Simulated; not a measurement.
# Cs2BiSbO6, PBEsol: a self-consistent calculation at fixed positions

Program: an electronic-structure code (development build), plane waves with its own PAW datasets. The cell is a known structure type with other elements put in, then strained and with its atoms displaced. It was generated, and needn't be a real material.

## Input

Lengths are in Å, energies in eV and positions fractional. Keys for the starting density, mixing and convergence are left out.

```yaml
crystal:
  lattice:
    - [-4.44959, 4.494235, 0.006746]
    - [4.45383, 0.010986, 4.430123]
    - [4.367629, 4.412274, 0.097186]
  atoms:
    - { symbol: Cs, position: [0.193033, 0.390983, 0.298021] }
    - { symbol: Cs, position: [0.703576, 0.48275, 0.765718] }
    - { symbol: Bi, position: [0.028985, 0.006915, 0.961938] }
    - { symbol: Sb, position: [0.528463, 0.001575, 0.489994] }
    - { symbol: O, position: [0.719523, 0.99185, 0.264823] }
    - { symbol: O, position: [0.303594, 0.033358, 0.257316] }
    - { symbol: O, position: [0.279205, 0.992406, 0.73862] }
    - { symbol: O, position: [0.728066, 0.023671, 0.721859] }
    - { symbol: O, position: [0.266193, 0.530495, 0.705836] }
    - { symbol: O, position: [0.733147, 0.439002, 0.302052] }
kpoints:
  mp_grid: { grid: [4, 4, 4], shift: [0.0, 0.0, 0.5] }
magnetization:
  spin_polarized: false
scf:
  occupations: { method: fermi_dirac }
  lower_state_search: "off"
hamiltonian:
  pseudopotentials: { kind: paw }
  xc: pbesol
basis:
  ecutwfc: 420
```

## Result

- Free energy: -33181.8206 eV per cell, -3318.1821 eV per atom (its zero depends on the PAW datasets)
- Energy extrapolated to zero smearing: -33181.6499 eV per cell
- Valence electrons: 84
- k-points at the start of the run: 32
- Spin: not polarised

Electrons near each atom are the smooth valence density's integral over a sphere (radii in Å: Cs 1.40, Bi 1.40, Sb 1.40, O 0.95). The spheres may overlap, only waves up to 11 Å⁻¹ are summed, and the values aren't ionic charges.

| Atom | Electrons |
|---|---|
| Cs 1 | 6.76 |
| Cs 2 | 6.74 |
| Bi 3 | 12.55 |
| Sb 4 | 13.94 |
| O 5 | 5.62 |
| O 6 | 5.53 |
| O 7 | 5.57 |
| O 8 | 5.61 |
| O 9 | 5.55 |
| O 10 | 5.58 |

Long-wave Fourier components of the smooth valence density, as its integral over the cell times exp(-iG·r), in electrons:

| h k l | d, Å | Re | Im |
|---|---|---|---|
| 0 1 1 | 5.142 | -5.07 | 1.30 |
| 1 0 0 | 5.133 | -5.86 | 0.44 |
| 1 -1 0 | 5.124 | -3.71 | 0.33 |
| 0 0 1 | 4.992 | -7.31 | 2.16 |
| 1 0 1 | 4.452 | 22.1 | -1.95 |
| 1 -1 -1 | 4.407 | 21.0 | -7.95 |
| 0 1 0 | 4.383 | 23.1 | -6.76 |
| 2 -1 0 | 3.162 | 14.7 | -4.40 |
| 1 1 1 | 3.161 | 14.3 | 3.71 |
| 1 -2 -1 | 3.141 | 13.3 | -2.22 |
| 0 1 2 | 3.103 | 13.3 | 4.99 |
| 1 -1 1 | 3.087 | 15.0 | -2.53 |
| 1 0 -1 | 3.076 | 13.0 | -4.13 |
| 2 0 1 | 2.705 | 2.39 | 0.92 |

This state isn't known to be the ground state.
